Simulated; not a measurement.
# CdPr, PBE: a self-consistent calculation at fixed positions

Program: an electronic-structure code (development build), plane waves with its own PAW datasets. The cell is disordered. It was generated, and needn't be a real material.

## Input

Lengths are in Å, energies in eV and positions fractional. Keys for the starting density, mixing and convergence are left out.

```yaml
crystal:
  lattice:
    - [3.853605, 0.008294, -0.824467]
    - [-0.142403, 4.131007, -0.455883]
    - [-0.368566, 0.905089, 3.697021]
  atoms:
    - { symbol: Cd, position: [0.930363, 0.060497, 0.183684] }
    - { symbol: Pr, position: [0.342056, 0.594773, 0.865658] }
kpoints:
  mp_grid: { grid: [5, 5, 5], shift: [0.5, 0.0, 0.0] }
magnetization:
  spin_polarized: false
scf:
  occupations: { method: fermi_dirac }
  lower_state_search: "off"
hamiltonian:
  pseudopotentials: { kind: paw }
  xc: pbe
basis:
  ecutwfc: 420
```

## Result

- Free energy: -15188.2433 eV per cell, -7594.1216 eV per atom (its zero depends on the PAW datasets)
- Energy extrapolated to zero smearing: -15187.9897 eV per cell
- Valence electrons: 33
- k-points at the start of the run: 63
- Spin: not polarised

Electrons near each atom are the smooth valence density's integral over a sphere (radii in Å: Cd 1.40, Pr 1.40). The spheres may overlap, only waves up to 11 Å⁻¹ are summed, and the values aren't ionic charges.

| Atom | Electrons |
|---|---|
| Cd 1 | 18.88 |
| Pr 2 | 10.43 |

Long-wave Fourier components of the smooth valence density, as its integral over the cell times exp(-iG·r), in electrons:

| h k l | d, Å | Re | Im |
|---|---|---|---|
| 0 1 0 | 4.120 | 8.25 | -1.45 |
| 1 0 0 | 3.762 | 9.93 | 0.40 |
| 0 0 1 | 3.619 | 10.8 | -8.57 |
| 1 0 -1 | 3.111 | -6.05 | 12.9 |
| 0 1 1 | 2.923 | -4.73 | -14.5 |
| 1 1 0 | 2.824 | 17.5 | 2.74 |
| 1 -1 0 | 2.734 | 8.40 | 14.0 |
| 1 -1 -1 | 2.598 | -1.29 | 14.1 |
| 0 1 -1 | 2.552 | 7.83 | 12.6 |
| 1 1 -1 | 2.382 | 7.37 | 8.67 |
| 1 0 1 | 2.290 | 8.98 | -10.4 |
| 1 1 1 | 2.098 | 5.36 | -5.91 |
| 0 2 0 | 2.060 | 7.89 | -9.06 |
| 2 0 -1 | 1.919 | -2.94 | 9.79 |

This state isn't known to be the ground state.
